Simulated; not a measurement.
# PB, HSE06: a self-consistent calculation at fixed positions

Program: an electronic-structure code (development build), plane waves with its own PAW datasets. The cell is a known structure type with other elements put in, at an estimated volume. It was generated, and needn't be a real material.

## Input

Lengths are in Å, energies in eV and positions fractional. Keys for the starting density, mixing and convergence are left out.

```yaml
crystal:
  lattice:
    - [0.0, 2.378372, 2.378372]
    - [2.378372, 0.0, 2.378372]
    - [2.378372, 2.378372, 0.0]
  atoms:
    - { symbol: P, position: [0.25, 0.25, 0.25] }
    - { symbol: B, position: [0.0, 0.0, 0.0] }
kpoints:
  mp_grid: { grid: [4, 4, 4], shift: [0, 0, 0] }
magnetization:
  spin_polarized: false
scf:
  occupations: { method: methfessel_paxton, width: 0.053 }
hamiltonian:
  pseudopotentials: { kind: paw }
  xc: hse06
basis:
  ecutwfc: 420
```

## Result

The hybrid ran on the mesh above. Its free energy and density were then corrected to a 7×7×7 mesh, by adding the change that a PBE run showed between the two meshes.

- Free energy: -912.8738 eV per cell, -456.4369 eV per atom (its zero depends on the PAW datasets)
- Valence electrons: 8
- k-points at the start of the run: 8
- Spin: not polarised

Electrons near each atom are the smooth valence density's integral over a sphere (radii in Å: P 1.39, B 1.15). The spheres may overlap, only waves up to 11 Å⁻¹ are summed, and the values aren't ionic charges.

| Atom | Electrons |
|---|---|
| P 1 | 4.88 |
| B 2 | 2.94 |

Long-wave Fourier components of the smooth valence density, as its integral over the cell times exp(-iG·r), in electrons:

| h k l | d, Å | Re | Im |
|---|---|---|---|
| 0 0 1 | 2.746 | 1.23 | -1.42 |
| 0 1 0 | 2.746 | 1.23 | -1.42 |
| 1 0 0 | 2.746 | 1.23 | -1.42 |
| 1 1 1 | 2.746 | 1.23 | 1.42 |
| 0 1 1 | 2.378 | -0.05 | 0.00 |
| 1 0 1 | 2.378 | -0.05 | 0.00 |
| 1 1 0 | 2.378 | -0.05 | 0.00 |
| 0 1 -1 | 1.682 | 0.09 | 0.00 |
| 1 0 -1 | 1.682 | 0.09 | 0.00 |
| 1 1 2 | 1.682 | 0.09 | 0.00 |
| 1 2 1 | 1.682 | 0.09 | 0.00 |
| 1 -1 0 | 1.682 | 0.09 | 0.00 |
| 2 1 1 | 1.682 | 0.09 | 0.00 |
| 0 1 2 | 1.434 | -0.08 | -0.26 |

This state isn't known to be the ground state.
